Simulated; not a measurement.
# Ta2Sb2, PBE: a self-consistent calculation at fixed positions

Program: an electronic-structure code (development build), plane waves with its own PAW datasets. The cell is a known structure type with other elements put in, then strained and with its atoms displaced. It was generated, and needn't be a real material.

## Input

Lengths are in Å, energies in eV and positions fractional. Keys for the starting density, mixing and convergence are left out.

```yaml
crystal:
  lattice:
    - [8.9e-05, 3.715964, 0.035917]
    - [3.601473, 8.9e-05, -0.074242]
    - [1.92775, 1.7966, -6.35179]
  atoms:
    - { symbol: Ta, position: [0.983315, 0.005408, 0.005827] }
    - { symbol: Ta, position: [0.750158, 0.263506, 0.498969] }
    - { symbol: Sb, position: [0.514917, 0.484665, 0.002319] }
    - { symbol: Sb, position: [0.262609, 0.735354, 0.498775] }
kpoints:
  mp_grid: { grid: [5, 5, 3], shift: [0.0, 0.5, 0.5] }
magnetization:
  spin_polarized: false
scf:
  occupations: { method: fermi_dirac, width: 0.0501 }
  lower_state_search: "off"
hamiltonian:
  pseudopotentials: { kind: paw }
  xc: pbe
basis:
  ecutwfc: 420
```

## Result

- Free energy: -32829.2641 eV per cell, -8207.3160 eV per atom (its zero depends on the PAW datasets)
- Energy extrapolated to zero smearing: -32829.2522 eV per cell
- Valence electrons: 56
- k-points at the start of the run: 38
- Spin: not polarised

Electrons near each atom are the smooth valence density's integral over a sphere (radii in Å: Ta 1.40, Sb 1.40). The spheres may overlap, only waves up to 11 Å⁻¹ are summed, and the values aren't ionic charges.

| Atom | Electrons |
|---|---|
| Ta 1 | 11.39 |
| Ta 2 | 11.38 |
| Sb 3 | 13.58 |
| Sb 4 | 13.57 |

Long-wave Fourier components of the smooth valence density, as its integral over the cell times exp(-iG·r), in electrons:

| h k l | d, Å | Re | Im |
|---|---|---|---|
| 0 0 1 | 6.328 | -0.01 | -0.77 |
| 1 0 0 | 3.584 | -3.00 | -0.36 |
| 1 0 1 | 3.546 | -1.40 | 3.84 |
| 0 1 1 | 3.500 | -0.58 | -3.57 |
| 0 1 0 | 3.425 | -3.78 | 1.01 |
| 0 0 2 | 3.164 | 32.4 | -0.54 |
| 1 0 -1 | 2.815 | -1.71 | 3.89 |
| 0 1 2 | 2.795 | -3.73 | 1.10 |
| 1 0 2 | 2.762 | -2.95 | -1.15 |
| 0 1 -1 | 2.685 | -1.13 | -3.31 |
| 1 1 1 | 2.586 | 0.02 | 0.38 |
| 1 -1 0 | 2.584 | -0.06 | 0.15 |
| 1 -1 -1 | 2.429 | 23.9 | -1.31 |
| 1 1 2 | 2.407 | 24.0 | -0.35 |

This state isn't known to be the ground state.
